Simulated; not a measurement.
# Na6P2Se8, a composed functional: a self-consistent calculation at fixed positions

Program: an electronic-structure code (development build), plane waves with its own PAW datasets. The cell is a known structure type with other elements put in, then strained and with its atoms displaced. It was generated, and needn't be a real material.

## Input

Lengths are in Å, energies in eV and positions fractional. Keys for the starting density, mixing and convergence are left out.

```yaml
crystal:
  lattice:
    - [7.069629, 0.04217, 0.130257]
    - [0.04217, 7.228999, 0.12511]
    - [0.132588, 0.127349, 7.24193]
  atoms:
    - { symbol: Na, position: [0.999334, 0.50584, 0.426568] }
    - { symbol: Na, position: [0.498746, 0.99554, 0.578782] }
    - { symbol: Na, position: [0.490264, 0.004391, 0.079966] }
    - { symbol: Na, position: [0.99513, 0.497113, 0.928101] }
    - { symbol: Na, position: [0.999612, 0.002316, 0.998005] }
    - { symbol: Na, position: [0.492362, 0.501162, 0.502358] }
    - { symbol: P, position: [0.004414, 0.996189, 0.504874] }
    - { symbol: P, position: [0.497597, 0.498742, 0.995383] }
    - { symbol: Se, position: [0.309913, 0.344125, 0.154306] }
    - { symbol: Se, position: [0.338071, 0.677699, 0.831658] }
    - { symbol: Se, position: [0.686278, 0.655902, 0.165083] }
    - { symbol: Se, position: [0.652732, 0.317389, 0.825469] }
    - { symbol: Se, position: [0.814224, 0.154307, 0.336694] }
    - { symbol: Se, position: [0.840246, 0.815351, 0.668586] }
    - { symbol: Se, position: [0.192152, 0.842954, 0.329209] }
    - { symbol: Se, position: [0.152763, 0.181805, 0.658647] }
kpoints:
  mp_grid: { grid: [3, 3, 3], shift: [0.5, 0.5, 0.5] }
magnetization:
  spin_polarized: false
scf:
  occupations: { method: methfessel_paxton, width: 0.0199 }
  lower_state_search: "off"
hamiltonian:
  pseudopotentials: { kind: paw }
  xc:
    exchange: { pbe: { weight: 1.0, kappa: 1.173, mu: 0.1158 } }
    correlation: lyp
basis:
  ecutwfc: 420
```

## Result

- Free energy: -53649.4066 eV per cell, -3353.0879 eV per atom (its zero depends on the PAW datasets)
- Energy extrapolated to zero smearing: -53649.4066 eV per cell
- Valence electrons: 192
- k-points at the start of the run: 14
- Spin: not polarised

Electrons near each atom are the smooth valence density's integral over a sphere (radii in Å: Na 1.40, P 1.39, Se 1.40). The spheres may overlap, only waves up to 11 Å⁻¹ are summed, and the values aren't ionic charges.

| Atom | Electrons |
|---|---|
| Na 1 | 8.27 |
| Na 2 | 8.30 |
| Na 3 | 8.27 |
| Na 4 | 8.28 |
| Na 5 | 8.22 |
| Na 6 | 8.23 |
| P 7 | 5.64 |
| P 8 | 5.69 |
| Se 9 | 15.34 |
| Se 10 | 15.29 |
| Se 11 | 15.16 |
| Se 12 | 15.25 |
| Se 13 | 15.21 |
| Se 14 | 15.29 |
| Se 15 | 15.22 |
| Se 16 | 15.28 |

Long-wave Fourier components of the smooth valence density, as the integral over the cell of the density times exp(-iG·r), in electrons:

| h k l | d, Å | Re | Im |
|---|---|---|---|
| 0 0 1 | 7.235 | -0.09 | 1.11 |
| 0 1 0 | 7.225 | -0.49 | 0.22 |
| 1 0 0 | 7.066 | 0.05 | -1.28 |
| 0 1 1 | 5.203 | -18.1 | -1.45 |
| 1 0 1 | 5.150 | -17.9 | -1.57 |
| 1 1 0 | 5.079 | 15.3 | -0.11 |
| 0 1 -1 | 5.026 | -19.1 | 0.78 |
| 1 -1 0 | 5.025 | 15.4 | 0.39 |
| 1 0 -1 | 4.965 | -15.8 | -0.70 |
| 1 1 1 | 4.260 | -2.76 | 2.48 |
| 1 -1 1 | 4.131 | 1.23 | 0.64 |
| 1 -1 -1 | 4.123 | 1.32 | -2.59 |
| 1 1 -1 | 4.062 | 0.46 | -0.39 |
| 0 0 2 | 3.618 | -12.0 | -2.91 |

This state isn't known to be the ground state.
